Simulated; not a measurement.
# Sn8O24Ba8, PBE +U: a self-consistent calculation at fixed positions

Program: an electronic-structure code (development build), plane waves with its own PAW datasets. The cell is a crystal's, with a point defect. It was generated, and needn't be a real material.

## Input

Lengths are in Å, energies in eV and positions fractional. Keys for the starting density, mixing and convergence are left out.

```yaml
crystal:
  lattice:
    - [8.27959105, 0.0, 0.0]
    - [0.0, 8.27959105, 0.0]
    - [0.0, 0.0, 8.27959105]
  atoms:
    - { symbol: Sn, position: [0.0, 0.0, 0.0] }
    - { symbol: Sn, position: [0.0, 0.0, 0.5] }
    - { symbol: Sn, position: [0.0, 0.5, 0.0] }
    - { symbol: Sn, position: [0.0, 0.5, 0.5] }
    - { symbol: Sn, position: [0.5, 0.0, 0.0] }
    - { symbol: Sn, position: [0.5, 0.0, 0.5] }
    - { symbol: Sn, position: [0.5, 0.5, 0.012882976] }
    - { symbol: Sn, position: [0.5, 0.5, 0.487117024] }
    - { symbol: O, position: [0.25, 0.0, 0.0] }
    - { symbol: O, position: [0.25, 0.0, 0.5] }
    - { symbol: O, position: [0.25, 0.5, 0.0] }
    - { symbol: O, position: [0.25, 0.5, 0.5] }
    - { symbol: O, position: [0.75, 0.0, 0.0] }
    - { symbol: O, position: [0.75, 0.0, 0.5] }
    - { symbol: O, position: [0.75, 0.5, 0.0] }
    - { symbol: O, position: [0.75, 0.5, 0.5] }
    - { symbol: O, position: [0.0, 0.25, 0.0] }
    - { symbol: O, position: [0.0, 0.25, 0.5] }
    - { symbol: O, position: [0.0, 0.75, 0.0] }
    - { symbol: O, position: [0.0, 0.75, 0.5] }
    - { symbol: O, position: [0.5, 0.25, 0.0] }
    - { symbol: O, position: [0.5, 0.25, 0.5] }
    - { symbol: O, position: [0.5, 0.75, 0.0] }
    - { symbol: O, position: [0.5, 0.75, 0.5] }
    - { symbol: O, position: [0.0, 0.0, 0.25] }
    - { symbol: O, position: [0.0, 0.0, 0.75] }
    - { symbol: O, position: [0.0, 0.5, 0.25] }
    - { symbol: O, position: [0.0, 0.5, 0.75] }
    - { symbol: O, position: [0.5, 0.0, 0.25] }
    - { symbol: O, position: [0.5, 0.0, 0.75] }
    - { symbol: O, position: [0.5, 0.5, 0.25] }
    - { symbol: O, position: [0.5, 0.5, 0.75], spin: 1.0 }
    - { symbol: Ba, position: [0.25, 0.25, 0.25] }
    - { symbol: Ba, position: [0.25, 0.25, 0.75] }
    - { symbol: Ba, position: [0.25, 0.75, 0.25] }
    - { symbol: Ba, position: [0.25, 0.75, 0.75] }
    - { symbol: Ba, position: [0.75, 0.25, 0.25] }
    - { symbol: Ba, position: [0.75, 0.25, 0.75] }
    - { symbol: Ba, position: [0.75, 0.75, 0.25] }
    - { symbol: Ba, position: [0.75, 0.75, 0.75] }
kpoints:
  mp_grid: { grid: [2, 2, 2], shift: [0.5, 0.5, 0.5] }
magnetization:
  spin_polarized: true
scf:
  occupations: { method: fermi_dirac }
hamiltonian:
  pseudopotentials: { kind: paw }
  xc: pbe
  hubbard:
    projectors: all-electron-ortho-atomic
    sites: [{ species: O, l: p, u_eff: 8.7 }]
basis:
  ecutwfc: 420
total_charge: 1
```

## Result

- Free energy: -109383.6341 eV per cell, -2734.5909 eV per atom (its zero depends on the PAW datasets)
- Energy extrapolated to zero smearing: -109383.6341 eV per cell
- Valence electrons: 335
- k-points at the start of the run: 4 (the crystal's symmetry wasn't imposed)
- Spin: collinear

Electrons near each atom are the smooth valence density's integral over a sphere (radii in Å: Sn 1.40, O 0.95, Ba 1.40). The spheres may overlap, only waves up to 11 Å⁻¹ are summed, and the values aren't ionic charges. The spin moments are the program's own, from other spheres that don't overlap.

| Atom | Electrons | Spin moment, μB |
|---|---|---|
| Sn 1 | 12.54 | 0.00 |
| Sn 2 | 12.54 | 0.00 |
| Sn 3 | 12.54 | 0.00 |
| Sn 4 | 12.54 | 0.00 |
| Sn 5 | 12.54 | 0.00 |
| Sn 6 | 12.54 | 0.00 |
| Sn 7 | 12.59 | 0.00 |
| Sn 8 | 12.59 | 0.00 |
| O 9 | 5.82 | 0.00 |
| O 10 | 5.82 | 0.00 |
| O 11 | 5.82 | 0.00 |
| O 12 | 5.82 | 0.00 |
| O 13 | 5.82 | 0.00 |
| O 14 | 5.82 | 0.00 |
| O 15 | 5.82 | 0.00 |
| O 16 | 5.82 | 0.00 |
| O 17 | 5.82 | 0.00 |
| O 18 | 5.82 | 0.00 |
| O 19 | 5.82 | 0.00 |
| O 20 | 5.82 | 0.00 |
| O 21 | 5.82 | 0.00 |
| O 22 | 5.82 | 0.00 |
| O 23 | 5.82 | 0.00 |
| O 24 | 5.82 | 0.00 |
| O 25 | 5.82 | 0.00 |
| O 26 | 5.82 | 0.00 |
| O 27 | 5.82 | 0.00 |
| O 28 | 5.82 | 0.00 |
| O 29 | 5.82 | 0.00 |
| O 30 | 5.82 | 0.00 |
| O 31 | 5.91 | 0.00 |
| O 32 | 5.52 | 0.84 |
| Ba 33 | 7.34 | 0.00 |
| Ba 34 | 7.33 | 0.01 |
| Ba 35 | 7.34 | 0.00 |
| Ba 36 | 7.34 | 0.00 |
| Ba 37 | 7.34 | 0.00 |
| Ba 38 | 7.34 | 0.00 |
| Ba 39 | 7.34 | 0.00 |
| Ba 40 | 7.33 | 0.01 |

Long-wave Fourier components of the smooth valence density, as its integral over the cell times exp(-iG·r), in electrons:

| h k l | d, Å | Re | Im |
|---|---|---|---|
| 0 0 1 | 8.280 | 0.00 | -2.25 |
| 0 1 0 | 8.280 | 0.30 | 0.00 |
| 1 0 0 | 8.280 | 0.30 | 0.00 |
| 0 1 1 | 5.855 | 0.00 | 2.10 |
| 0 1 -1 | 5.855 | 0.00 | -2.10 |
| 1 0 1 | 5.855 | 0.00 | 2.10 |
| 1 0 -1 | 5.855 | 0.00 | -2.10 |
| 1 1 0 | 5.855 | -0.29 | 0.00 |
| 1 -1 0 | 5.855 | -0.37 | 0.00 |
| 1 1 1 | 4.780 | 0.00 | -1.96 |
| 1 1 -1 | 4.780 | 0.00 | 1.96 |
| 1 -1 1 | 4.780 | 0.00 | -2.06 |
| 1 -1 -1 | 4.780 | 0.00 | 2.06 |
| 0 0 2 | 4.140 | 78.7 | 0.00 |

This state isn't known to be the ground state.
